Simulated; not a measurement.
# O6V2B2, r2SCAN +U: a self-consistent calculation at fixed positions

Program: an electronic-structure code (development build), plane waves with its own PAW datasets. The cell is strained, with displaced atoms. It was generated, and needn't be a real material.

## Input

Lengths are in Å, energies in eV and positions fractional. Keys for the starting density, mixing and convergence are left out.

```yaml
crystal:
  lattice:
    - [2.203641, 4.129315, -0.095045]
    - [-2.417656, 4.252877, 0.034863]
    - [-2.482297, 1.42244, 4.930802]
  atoms:
    - { symbol: O, position: [0.951005, 0.498087, 0.762487] }
    - { symbol: O, position: [0.556904, 0.196246, 0.760914] }
    - { symbol: O, position: [0.245592, 0.81032, 0.752432] }
    - { symbol: O, position: [0.044849, 0.49929, 0.263642] }
    - { symbol: O, position: [0.449419, 0.808932, 0.24839] }
    - { symbol: O, position: [0.742044, 0.206721, 0.252411] }
    - { symbol: V, position: [0.998386, 0.00183, 0.004] }
    - { symbol: V, position: [0.492413, 0.008717, 0.498526] }
    - { symbol: B, position: [0.259164, 0.492194, 0.751395] }
    - { symbol: B, position: [0.751496, 0.491314, 0.251151] }
kpoints:
  mp_grid: { grid: [5, 5, 4], shift: [0.0, 0.5, 0.5] }
magnetization:
  spin_polarized: true
scf:
  occupations: { method: fermi_dirac, width: 0.0352 }
hamiltonian:
  pseudopotentials: { kind: paw }
  xc: r2scan
  hubbard:
    projectors: all-electron-ortho-atomic
    sites: [{ species: V, l: d, u_eff: 6.67 }, { species: O, l: p, u_eff: 0.0 }]
    v: [{ species: [V, O], l: [d, p], v: 1.22, r_cut: 2.321 }]
basis:
  ecutwfc: 500
```

## Result

- Free energy: -9564.0905 eV per cell, -956.4090 eV per atom (its zero depends on the PAW datasets)
- Energy extrapolated to zero smearing: -9564.0905 eV per cell
- Valence electrons: 68
- k-points at the start of the run: 50
- Spin: collinear
- Total spin moment of the cell: about 4.0 μB

Electrons near each atom are the smooth valence density's integral over a sphere (radii in Å: O 0.95, V 1.40, B 1.15). The spheres may overlap, only waves up to 11 Å⁻¹ are summed, and the values aren't ionic charges. The spin moments are the program's own, from other spheres that don't overlap.

| Atom | Electrons | Spin moment, μB |
|---|---|---|
| O 1 | 5.92 | -0.02 |
| O 2 | 5.99 | -0.01 |
| O 3 | 5.83 | -0.02 |
| O 4 | 5.96 | -0.01 |
| O 5 | 5.92 | -0.02 |
| O 6 | 5.91 | -0.01 |
| V 7 | 12.34 | 1.58 |
| V 8 | 12.32 | 1.56 |
| B 9 | 4.69 | 0.01 |
| B 10 | 4.85 | 0.01 |

Long-wave Fourier components of the smooth valence density, as the integral over the cell of the density times exp(-iG·r), in electrons:

| h k l | d, Å | Re | Im |
|---|---|---|---|
| 0 0 1 | 4.870 | 0.40 | -0.36 |
| 1 1 0 | 4.042 | -0.19 | -0.33 |
| 0 1 1 | 4.021 | 0.10 | 0.31 |
| 1 0 0 | 3.761 | -0.05 | -0.05 |
| 1 1 1 | 3.606 | 11.6 | 0.13 |
| 1 0 -1 | 3.561 | 11.1 | 0.48 |
| 0 1 0 | 3.533 | 11.9 | -1.05 |
| 0 1 2 | 2.796 | 21.0 | -1.63 |
| 1 1 -1 | 2.775 | 20.7 | -0.19 |
| 1 0 1 | 2.610 | 19.2 | 0.72 |
| 1 2 1 | 2.446 | 4.33 | 0.30 |
| 0 0 2 | 2.435 | -10.6 | 1.77 |
| 1 0 -2 | 2.415 | 0.28 | -0.80 |
| 1 1 2 | 2.377 | -0.50 | -1.12 |

This state isn't known to be the ground state.
